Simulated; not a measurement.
# Sn2P2O, PBE: a self-consistent calculation at fixed positions

Program: an electronic-structure code (development build), plane waves with its own PAW datasets. The cell is a crystal's, with a point defect. It was generated, and needn't be a real material.

## Input

Lengths are in Å, energies in eV and positions fractional. Keys for the starting density, mixing and convergence are left out.

```yaml
crystal:
  lattice:
    - [-1.849355, 1.919239, 3.069602]
    - [3.792214, 0.058821, 0.022282]
    - [1.966998, 5.965017, -3.127202]
  atoms:
    - { symbol: Sn, position: [0.960362, 0.968299, 0.009932] }
    - { symbol: Sn, position: [0.494451, 0.983293, 0.479863] }
    - { symbol: P, position: [0.188652, 0.396918, 0.314782] }
    - { symbol: P, position: [0.660577, 0.43517, 0.750462] }
    - { symbol: O, position: [0.396409, 0.856302, 0.870154] }
kpoints:
  mp_grid: { grid: [5, 6, 3], shift: [0.0, 0.5, 0.0] }
magnetization:
  spin_polarized: false
scf:
  occupations: { method: fermi_dirac }
  lower_state_search: "off"
hamiltonian:
  pseudopotentials: { kind: paw }
  xc: pbe
basis:
  ecutwfc: 420
```

## Result

- Free energy: -14124.1716 eV per cell, -2824.8343 eV per atom (its zero depends on the PAW datasets)
- Energy extrapolated to zero smearing: -14124.1406 eV per cell
- Valence electrons: 44
- k-points at the start of the run: 45
- Spin: not polarised

Electrons near each atom are the smooth valence density's integral over a sphere (radii in Å: Sn 1.40, P 1.39, O 0.95). The spheres may overlap, only waves up to 11 Å⁻¹ are summed, and the values aren't ionic charges.

| Atom | Electrons |
|---|---|
| Sn 1 | 12.11 |
| Sn 2 | 12.34 |
| P 3 | 4.56 |
| P 4 | 4.59 |
| O 5 | 5.60 |

Long-wave Fourier components of the smooth valence density, as its integral over the cell times exp(-iG·r), in electrons:

| h k l | d, Å | Re | Im |
|---|---|---|---|
| 0 0 1 | 6.693 | 2.33 | 2.12 |
| 1 0 0 | 3.634 | -4.48 | -1.23 |
| 0 0 2 | 3.346 | 13.5 | 7.39 |
| 0 1 1 | 3.334 | -0.29 | 3.95 |
| 1 0 1 | 3.302 | 12.8 | -2.67 |
| 0 1 0 | 3.250 | 16.2 | 4.21 |
| 1 -1 0 | 3.243 | -3.63 | 2.27 |
| 1 -1 -1 | 3.216 | 10.7 | 2.76 |
| 1 0 -1 | 3.095 | 14.7 | 4.84 |
| 0 1 2 | 2.775 | 13.9 | 5.87 |
| 1 -1 1 | 2.691 | 13.5 | -2.58 |
| 1 -1 -2 | 2.645 | 1.97 | 7.53 |
| 0 1 -1 | 2.635 | 4.43 | 3.10 |
| 1 0 2 | 2.562 | 3.85 | -3.95 |

This state isn't known to be the ground state.
